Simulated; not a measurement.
# Fe3O8ClPb4, r2SCAN: a self-consistent calculation at fixed positions

Program: an electronic-structure code (development build), plane waves with its own PAW datasets. The cell is strained, with displaced atoms. It was generated, and needn't be a real material.

## Input

Lengths are in Å, energies in eV and positions fractional. Keys for the starting density, mixing and convergence are left out.

```yaml
crystal:
  lattice:
    - [3.925483, -0.006623, 0.001848]
    - [-0.006623, 3.887045, -0.039027]
    - [0.007228, -0.152598, 15.455866]
  atoms:
    - { symbol: Fe, position: [0.070667, 0.987035, 0.49591] }
    - { symbol: O, position: [0.042775, 0.465566, 0.47879] }
    - { symbol: O, position: [0.451819, 0.045841, 0.493592] }
    - { symbol: Cl, position: [0.043672, 0.041005, 7.7e-05] }
    - { symbol: Pb, position: [0.517429, 0.495247, 0.116396] }
    - { symbol: Pb, position: [0.478444, 0.503734, 0.87142] }
    - { symbol: Pb, position: [0.440952, 0.502562, 0.381929] }
    - { symbol: Pb, position: [0.516539, 0.499637, 0.618986] }
    - { symbol: Fe, position: [0.997076, 0.07492, 0.243602] }
    - { symbol: Fe, position: [0.997111, 0.874137, 0.752935] }
    - { symbol: O, position: [0.986992, 0.029085, 0.355544] }
    - { symbol: O, position: [0.998362, 0.953965, 0.639501] }
    - { symbol: O, position: [0.023914, 0.451539, 0.216513] }
    - { symbol: O, position: [0.481755, 0.986441, 0.21346] }
    - { symbol: O, position: [0.060626, 0.518065, 0.795779] }
    - { symbol: O, position: [0.491091, 0.00052, 0.793676] }
kpoints:
  mp_grid: { grid: [5, 5, 2], shift: [0.5, 0.5, 0.0] }
magnetization:
  spin_polarized: false
scf:
  occupations: { method: fermi_dirac }
  lower_state_search: "off"
hamiltonian:
  pseudopotentials: { kind: paw }
  xc: r2scan
basis:
  ecutwfc: 500
```

## Result

- Free energy: -66763.5764 eV per cell, -4172.7235 eV per atom (its zero depends on the PAW datasets)
- Energy extrapolated to zero smearing: -66763.3280 eV per cell
- Valence electrons: 159
- k-points at the start of the run: 26
- Spin: not polarised

Electrons near each atom are the smooth valence density's integral over a sphere (radii in Å: Fe 1.40, O 0.95, Cl 1.28, Pb 1.40). The spheres may overlap, only waves up to 11 Å⁻¹ are summed, and the values aren't ionic charges.

| Atom | Electrons |
|---|---|
| Fe 1 | 17.30 |
| O 2 | 5.73 |
| O 3 | 5.95 |
| Cl 4 | 6.20 |
| Pb 5 | 11.83 |
| Pb 6 | 12.14 |
| Pb 7 | 11.92 |
| Pb 8 | 11.77 |
| Fe 9 | 17.54 |
| Fe 10 | 17.21 |
| O 11 | 5.68 |
| O 12 | 5.65 |
| O 13 | 5.89 |
| O 14 | 5.62 |
| O 15 | 5.96 |
| O 16 | 5.64 |

Long-wave Fourier components of the smooth valence density, as its integral over the cell times exp(-iG·r), in electrons:

| h k l | d, Å | Re | Im |
|---|---|---|---|
| 0 0 1 | 15.454 | -21.8 | -0.94 |
| 0 0 2 | 7.727 | -17.1 | 3.42 |
| 0 0 3 | 5.151 | -27.3 | -3.90 |
| 1 0 0 | 3.925 | 15.0 | -14.8 |
| 0 1 0 | 3.886 | 10.6 | 0.69 |
| 0 0 4 | 3.863 | 17.3 | 1.30 |
| 1 0 1 | 3.805 | -13.6 | 5.54 |
| 1 0 -1 | 3.804 | -12.3 | 9.49 |
| 0 1 -1 | 3.787 | 5.31 | 2.70 |
| 0 1 1 | 3.752 | -31.6 | -3.35 |
| 1 0 2 | 3.501 | -6.01 | -5.40 |
| 0 1 -2 | 3.500 | -7.88 | -3.99 |
| 1 0 -2 | 3.498 | -19.8 | -8.13 |
| 0 1 2 | 3.445 | -6.87 | -6.46 |

This state isn't known to be the ground state.
